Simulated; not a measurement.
# O4As4I4, a composed functional: a self-consistent calculation at fixed positions

Program: an electronic-structure code (development build), plane waves with its own PAW datasets. The cell is a known structure type with other elements put in, at an estimated volume. It was generated, and needn't be a real material.

## Input

Lengths are in Å, energies in eV and positions fractional. Keys for the starting density, mixing and convergence are left out.

```yaml
crystal:
  lattice:
    - [7.866733, 0.0, 0.0]
    - [0.0, 9.353287, 0.0]
    - [0.0, 0.0, 3.785634]
  atoms:
    - { symbol: O, position: [0.8404, 0.0498, 0.25] }
    - { symbol: O, position: [0.1596, 0.9502, 0.75] }
    - { symbol: O, position: [0.3404, 0.4502, 0.25] }
    - { symbol: O, position: [0.6596, 0.5498, 0.75] }
    - { symbol: As, position: [0.1189, 0.1243, 0.25] }
    - { symbol: As, position: [0.8811, 0.8757, 0.75] }
    - { symbol: As, position: [0.6189, 0.3757, 0.25] }
    - { symbol: As, position: [0.3811, 0.6243, 0.75] }
    - { symbol: I, position: [0.508, 0.8276, 0.25] }
    - { symbol: I, position: [0.492, 0.1724, 0.75] }
    - { symbol: I, position: [0.008, 0.6724, 0.25] }
    - { symbol: I, position: [0.992, 0.3276, 0.75] }
kpoints:
  mp_grid: { grid: [3, 2, 5], shift: [0.5, 0.0, 0.5] }
magnetization:
  spin_polarized: false
scf:
  occupations: { method: gaussian, width: 0.0226 }
  lower_state_search: "off"
hamiltonian:
  pseudopotentials: { kind: paw }
  xc: { exchange: rpw86, correlation: lda }
basis:
  ecutwfc: 420
```

## Result

- Free energy: -52523.4380 eV per cell, -4376.9532 eV per atom (its zero depends on the PAW datasets)
- Energy extrapolated to zero smearing: -52523.4380 eV per cell
- Valence electrons: 152
- k-points at the start of the run: 12
- Spin: not polarised

Electrons near each atom are the smooth valence density's integral over a sphere (radii in Å: O 0.95, As 1.40, I 1.40). The spheres may overlap, only waves up to 11 Å⁻¹ are summed, and the values aren't ionic charges.

| Atom | Electrons |
|---|---|
| O 1 | 5.41 |
| O 2 | 5.41 |
| O 3 | 5.41 |
| O 4 | 5.41 |
| As 5 | 13.46 |
| As 6 | 13.46 |
| As 7 | 13.46 |
| As 8 | 13.46 |
| I 9 | 15.07 |
| I 10 | 15.07 |
| I 11 | 15.07 |
| I 12 | 15.07 |

Long-wave Fourier components of the smooth valence density, as its integral over the cell times exp(-iG·r), in electrons:

| h k l | d, Å | Re | Im |
|---|---|---|---|
| 1 1 0 | 6.020 | 11.6 | 0.00 |
| 1 -1 0 | 6.020 | 11.6 | 0.00 |
| 0 2 0 | 4.677 | -12.2 | 0.00 |
| 1 2 0 | 4.020 | -23.0 | 0.00 |
| 1 -2 0 | 4.020 | 23.0 | 0.00 |
| 2 0 0 | 3.933 | 43.3 | 0.00 |
| 2 1 0 | 3.626 | -21.2 | 0.00 |
| 2 -1 0 | 3.626 | 21.2 | 0.00 |
| 0 1 1 | 3.509 | 3.94 | 0.00 |
| 0 1 -1 | 3.509 | -3.94 | 0.00 |
| 1 1 1 | 3.205 | -3.96 | 0.00 |
| 1 1 -1 | 3.205 | 3.96 | 0.00 |
| 1 -1 1 | 3.205 | -3.96 | 0.00 |
| 1 -1 -1 | 3.205 | 3.96 | 0.00 |

This state isn't known to be the ground state.
